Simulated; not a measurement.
# S2Ir2, PBEsol: a self-consistent calculation at fixed positions

Program: an electronic-structure code (development build), plane waves with its own PAW datasets. The cell is a known structure type with other elements put in, at an estimated volume. It was generated, and needn't be a real material.

## Input

Lengths are in Å, energies in eV and positions fractional. Keys for the starting density, mixing and convergence are left out.

```yaml
crystal:
  lattice:
    - [3.64488005, 0.0, 0.0]
    - [1.82243448, 3.15656282, 0.0]
    - [0.0, 0.0, 5.33338432]
  atoms:
    - { symbol: S, position: [0.66666, 0.66667, 0.25] }
    - { symbol: S, position: [0.33334, 0.33333, 0.75] }
    - { symbol: Ir, position: [0.0, 0.0, 0.0] }
    - { symbol: Ir, position: [0.0, 0.0, 0.5] }
kpoints:
  mp_grid: { grid: [6, 6, 4], shift: [0.0, 0.0, 0.0] }
magnetization:
  spin_polarized: false
scf:
  occupations: { method: fermi_dirac }
  lower_state_search: "off"
hamiltonian:
  pseudopotentials: { kind: paw }
  xc: pbesol
basis:
  ecutwfc: 420
```

## Result

- Free energy: -25367.2067 eV per cell, -6341.8017 eV per atom (its zero depends on the PAW datasets)
- Energy extrapolated to zero smearing: -25367.1623 eV per cell
- Valence electrons: 46
- k-points at the start of the run: 21
- Spin: not polarised

Electrons near each atom are the smooth valence density's integral over a sphere (radii in Å: S 1.32, Ir 1.40). The spheres may overlap, only waves up to 11 Å⁻¹ are summed, and the values aren't ionic charges.

| Atom | Electrons |
|---|---|
| S 1 | 5.56 |
| S 2 | 5.56 |
| Ir 3 | 16.16 |
| Ir 4 | 16.16 |

Long-wave Fourier components of the smooth valence density, as its integral over the cell times exp(-iG·r), in electrons:

| h k l | d, Å | Re | Im |
|---|---|---|---|
| 1 0 0 | 3.157 | 18.1 | 0.00 |
| 1 1 0 | 3.157 | 18.1 | 0.00 |
| 0 1 0 | 3.157 | 18.1 | 0.00 |
| 1 0 1 | 2.716 | 3.60 | 0.00 |
| 1 0 -1 | 2.716 | -3.60 | 0.00 |
| 1 1 1 | 2.716 | -3.60 | 0.00 |
| 1 1 -1 | 2.716 | 3.60 | 0.00 |
| 0 1 1 | 2.716 | 3.60 | 0.00 |
| 0 1 -1 | 2.716 | -3.60 | 0.00 |
| 0 0 2 | 2.667 | 13.7 | 0.00 |
| 1 0 2 | 2.037 | 12.6 | 0.00 |
| 1 0 -2 | 2.037 | 12.6 | 0.00 |
| 1 1 2 | 2.037 | 12.6 | 0.00 |
| 1 1 -2 | 2.037 | 12.6 | 0.00 |

This state isn't known to be the ground state.
